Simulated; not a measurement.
# O7Be4Te, a composed functional: a self-consistent calculation at fixed positions

Program: an electronic-structure code (development build), plane waves with its own PAW datasets. The cell is a slab in vacuum. It was generated, and needn't be a real material.

## Input

Lengths are in Å, energies in eV and positions fractional. Keys for the starting density, mixing and convergence are left out.

```yaml
crystal:
  lattice:
    - [5.253198, 0.0, 0.0]
    - [2.378961, -4.667431, 0.0]
    - [0.0, 0.0, 19.99338559]
  atoms:
    - { symbol: O, position: [0.841336, 0.860292, 0.46025717] }
    - { symbol: O, position: [0.001865, 0.537788, 0.5748594] }
    - { symbol: O, position: [0.040151, 0.023983, 0.57009434] }
    - { symbol: O, position: [0.345247, 0.859165, 0.45905617] }
    - { symbol: O, position: [0.363316, 0.359249, 0.45720226] }
    - { symbol: O, position: [0.844346, 0.365486, 0.45520744] }
    - { symbol: O, position: [0.517214, 0.039122, 0.5738935] }
    - { symbol: Be, position: [0.686853, 0.67949, 0.4251406] }
    - { symbol: Be, position: [0.163916, 0.702458, 0.43282319] }
    - { symbol: Be, position: [0.663929, 0.183865, 0.43812502] }
    - { symbol: Be, position: [0.843432, 0.861988, 0.54190478] }
    - { symbol: Te, position: [0.206271, 0.170845, 0.51631692] }
kpoints:
  mp_grid: { grid: [4, 4, 1], shift: [0.0, 0.5, 0.0] }
magnetization:
  spin_polarized: false
scf:
  occupations: { method: gaussian, width: 0.1507 }
  lower_state_search: "off"
hamiltonian:
  pseudopotentials: { kind: paw }
  xc: { exchange: { b88: 0.26, rpw86: 0.74 }, correlation: pbe }
efield:
  axis: 3
  dipole_correction: true
  amplitude: -0.12
basis:
  ecutwfc: 420
```

## Result

- Free energy: -11405.0336 eV per cell, -950.4195 eV per atom (its zero depends on the PAW datasets)
- Energy extrapolated to zero smearing: -11405.0108 eV per cell
- Valence electrons: 66
- k-points at the start of the run: 8
- Spin: not polarised

Electrons near each atom are the smooth valence density's integral over a sphere (radii in Å: O 0.95, Be 1.31, Te 1.40). The spheres may overlap, only waves up to 11 Å⁻¹ are summed, and the values aren't ionic charges.

| Atom | Electrons |
|---|---|
| O 1 | 5.94 |
| O 2 | 5.56 |
| O 3 | 5.80 |
| O 4 | 5.91 |
| O 5 | 5.91 |
| O 6 | 5.81 |
| O 7 | 5.74 |
| Be 8 | 3.42 |
| Be 9 | 3.64 |
| Be 10 | 4.48 |
| Be 11 | 4.13 |
| Te 12 | 15.52 |

Long-wave Fourier components of the smooth valence density, as the integral over the cell of the density times exp(-iG·r), in electrons:

| h k l | d, Å | Re | Im |
|---|---|---|---|
| 0 0 1 | 19.993 | -61.8 | 1.65 |
| 0 0 2 | 9.997 | 50.4 | -2.47 |
| 0 0 3 | 6.665 | -34.7 | 1.77 |
| 0 0 4 | 4.998 | 18.0 | 0.69 |
| 1 0 0 | 4.680 | 8.06 | -10.1 |
| 0 1 0 | 4.667 | 11.2 | -9.70 |
| 1 0 1 | 4.557 | -5.66 | 13.0 |
| 1 0 -1 | 4.557 | -9.30 | 7.05 |
| 0 1 1 | 4.545 | -9.17 | 12.8 |
| 0 1 -1 | 4.545 | -12.1 | 6.24 |
| 1 1 0 | 4.473 | -13.1 | -5.49 |
| 1 1 1 | 4.365 | 12.5 | 1.90 |
| 1 1 -1 | 4.365 | 12.1 | 9.21 |
| 1 0 2 | 4.239 | 2.53 | -15.0 |

This state isn't known to be the ground state.
